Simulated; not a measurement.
# TlPr3, r2SCAN +U: a self-consistent calculation at fixed positions

Program: an electronic-structure code (development build), plane waves with its own PAW datasets. The cell matches entry 1538090 of the Crystallography Open Database, at 1.006 times its volume per atom.

## Input

Lengths are in Å, energies in eV and positions fractional. Keys for the starting density, mixing and convergence are left out.

```yaml
crystal:
  lattice:
    - [5.02076288, 0.0, 0.0]
    - [0.0, 5.02076288, 0.0]
    - [0.0, 0.0, 5.02076288]
  atoms:
    - { symbol: Tl, position: [0.0, 0.0, 0.0] }
    - { symbol: Pr, position: [0.0, 0.5, 0.5], spin: 2.0 }
    - { symbol: Pr, position: [0.5, 0.0, 0.5], spin: 2.0 }
    - { symbol: Pr, position: [0.5, 0.5, 0.0], spin: 2.0 }
kpoints:
  mp_grid: { grid: [4, 4, 4], shift: [0.0, 0.0, 0.0] }
magnetization:
  spin_polarized: true
scf:
  occupations: { method: fermi_dirac }
hamiltonian:
  pseudopotentials: { kind: paw }
  xc: r2scan
  hubbard:
    projectors: all-electron-ortho-atomic
    sites: [{ species: Pr, l: f, u_eff: 6.01 }]
basis:
  ecutwfc: 500
```

## Result

- Free energy: -32304.7603 eV per cell, -8076.1901 eV per atom (its zero depends on the PAW datasets)
- Energy extrapolated to zero smearing: -32304.7078 eV per cell
- Valence electrons: 52
- k-points at the start of the run: 36 (the crystal's symmetry wasn't imposed)
- Spin: collinear
- Total spin moment of the cell: about 8.2 μB

Electrons near each atom are the smooth valence density's integral over a sphere (radii in Å: Tl 1.40, Pr 1.40). The spheres may overlap, only waves up to 11 Å⁻¹ are summed, and the values aren't ionic charges. The spin moments are the program's own, from other spheres that don't overlap.

| Atom | Electrons | Spin moment, μB |
|---|---|---|
| Tl 1 | 11.40 | -0.10 |
| Pr 2 | 10.43 | 2.48 |
| Pr 3 | 10.43 | 2.48 |
| Pr 4 | 10.43 | 2.48 |

Long-wave Fourier components of the smooth valence density, as its integral over the cell times exp(-iG·r), in electrons:

| h k l | d, Å | Re | Im |
|---|---|---|---|
| 0 0 1 | 5.021 | 1.01 | 0.00 |
| 0 1 0 | 5.021 | 1.01 | 0.00 |
| 1 0 0 | 5.021 | 1.01 | 0.00 |
| 0 1 1 | 3.550 | 1.44 | 0.00 |
| 0 1 -1 | 3.550 | 1.43 | 0.00 |
| 1 0 1 | 3.550 | 1.44 | 0.00 |
| 1 0 -1 | 3.550 | 1.43 | 0.00 |
| 1 1 0 | 3.550 | 1.44 | 0.00 |
| 1 -1 0 | 3.550 | 1.43 | 0.00 |
| 1 1 1 | 2.899 | 22.4 | 0.00 |
| 1 1 -1 | 2.899 | 22.4 | 0.00 |
| 1 -1 1 | 2.899 | 22.4 | 0.00 |
| 1 -1 -1 | 2.899 | 22.4 | 0.00 |
| 0 0 2 | 2.510 | 17.9 | 0.00 |

This state isn't known to be the ground state. An open f shell has many self-consistent states, and a run often ends in a higher one.
